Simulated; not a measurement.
# Y2C2As2, PBE: a self-consistent calculation at fixed positions

Program: an electronic-structure code (development build), plane waves with its own PAW datasets. The cell is a known structure type with other elements put in, at an estimated volume. It was generated, and needn't be a real material.

## Input

Lengths are in Å, energies in eV and positions fractional. Keys for the starting density, mixing and convergence are left out.

```yaml
crystal:
  lattice:
    - [0.0, 3.492558, 0.0]
    - [3.240508, -1.746279, 0.0]
    - [0.489003, 0.0, -9.393517]
  atoms:
    - { symbol: "Y", position: [0.147, 0.294, 0.864] }
    - { symbol: "Y", position: [0.853, 0.706, 0.136] }
    - { symbol: C, position: [0.42366, 0.84732, 0.9694] }
    - { symbol: C, position: [0.57634, 0.15268, 0.0306] }
    - { symbol: As, position: [0.1707, 0.3414, 0.3324] }
    - { symbol: As, position: [0.8293, 0.6586, 0.6676] }
kpoints:
  mp_grid: { grid: [6, 6, 2], shift: [0.0, 0.0, 0.0] }
magnetization:
  spin_polarized: false
scf:
  occupations: { method: fermi_dirac }
  lower_state_search: "off"
hamiltonian:
  pseudopotentials: { kind: paw }
  xc: pbe
basis:
  ecutwfc: 420
```

## Result

- Free energy: -17909.1191 eV per cell, -2984.8532 eV per atom (its zero depends on the PAW datasets)
- Energy extrapolated to zero smearing: -17909.0461 eV per cell
- Valence electrons: 60
- k-points at the start of the run: 26
- Spin: not polarised

Electrons near each atom are the smooth valence density's integral over a sphere (radii in Å: Y 1.40, C 1.06, As 1.40). The spheres may overlap, only waves up to 11 Å⁻¹ are summed, and the values aren't ionic charges.

| Atom | Electrons |
|---|---|
| Y 1 | 9.45 |
| Y 2 | 9.45 |
| C 3 | 4.84 |
| C 4 | 4.84 |
| As 5 | 13.85 |
| As 6 | 13.85 |

Long-wave Fourier components of the smooth valence density, as its integral over the cell times exp(-iG·r), in electrons:

| h k l | d, Å | Re | Im |
|---|---|---|---|
| 0 0 1 | 9.393 | 6.44 | 0.00 |
| 0 0 2 | 4.697 | -8.82 | 0.00 |
| 0 1 0 | 3.236 | -11.7 | 0.00 |
| 0 0 3 | 3.131 | 15.4 | 0.00 |
| 0 1 1 | 3.110 | -1.65 | 0.00 |
| 1 0 0 | 3.074 | 11.9 | 0.00 |
| 1 -1 0 | 3.074 | 11.9 | 0.00 |
| 0 1 -1 | 3.012 | 13.8 | 0.00 |
| 1 0 1 | 2.943 | -13.1 | 0.00 |
| 1 -1 -1 | 2.943 | -13.1 | 0.00 |
| 1 0 -1 | 2.900 | 3.71 | 0.00 |
| 1 -1 1 | 2.900 | 3.71 | 0.00 |
| 0 1 2 | 2.732 | 28.9 | 0.00 |
| 0 1 -2 | 2.602 | -12.6 | 0.00 |

This state isn't known to be the ground state.
